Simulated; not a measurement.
# B, a composed functional: a self-consistent calculation at fixed positions

Program: an electronic-structure code (development build), plane waves with its own PAW datasets. The system is an isolated atom, molecule or cluster in a periodic box.

## Input

Lengths are in Å, energies in eV and positions fractional. Keys for the starting density, mixing and convergence are left out.

```yaml
crystal:
  lattice:
    - [10.588184, 0.0, 0.0]
    - [0.0, 10.588184, 0.0]
    - [0.0, 0.0, 10.588184]
  atoms:
    - { symbol: B, position: [0.5, 0.5, 0.5], spin: 1.0 }
kpoints:
  mp_grid: { grid: [1, 1, 1], shift: [0.0, 0.0, 0.0] }
magnetization:
  spin_polarized: true
scf:
  occupations: { method: cold, width: 0.0266 }
hamiltonian:
  pseudopotentials: { kind: paw }
  xc: { exchange: r2scan, correlation: pbe }
basis:
  ecutwfc: 500
```

## Result

- Free energy: -150.3217 eV per cell, -150.3217 eV per atom (its zero depends on the PAW datasets)
- Energy extrapolated to zero smearing: -150.3217 eV per cell
- Valence electrons: 3
- k-points at the start of the run: 1 (the crystal's symmetry wasn't imposed)
- Spin: collinear
- Total spin moment of the cell: about 1.0 μB

Electrons near each atom are the smooth valence density's integral over a sphere (radii in Å: B 1.15). The spheres may overlap, only waves up to 11 Å⁻¹ are summed, and the values aren't ionic charges. The spin moments are the program's own, from other spheres that don't overlap.

| Atom | Electrons | Spin moment, μB |
|---|---|---|
| B 1 | 1.89 | 1.00 |

Long-wave Fourier components of the smooth valence density, as its integral over the cell times exp(-iG·r), in electrons:

| h k l | d, Å | Re | Im |
|---|---|---|---|
| 0 0 1 | 10.588 | -2.74 | 0.00 |
| 0 1 0 | 10.588 | -2.80 | 0.00 |
| 1 0 0 | 10.588 | -2.74 | 0.00 |
| 0 1 1 | 7.487 | 2.56 | 0.00 |
| 0 1 -1 | 7.487 | 2.56 | 0.00 |
| 1 0 1 | 7.487 | 2.61 | 0.00 |
| 1 0 -1 | 7.487 | 2.41 | 0.00 |
| 1 1 0 | 7.487 | 2.56 | 0.00 |
| 1 -1 0 | 7.487 | 2.56 | 0.00 |
| 1 1 1 | 6.113 | -2.44 | 0.00 |
| 1 1 -1 | 6.113 | -2.26 | 0.00 |
| 1 -1 1 | 6.113 | -2.44 | 0.00 |
| 1 -1 -1 | 6.113 | -2.26 | 0.00 |
| 0 0 2 | 5.294 | 2.11 | 0.00 |

This state isn't known to be the ground state.
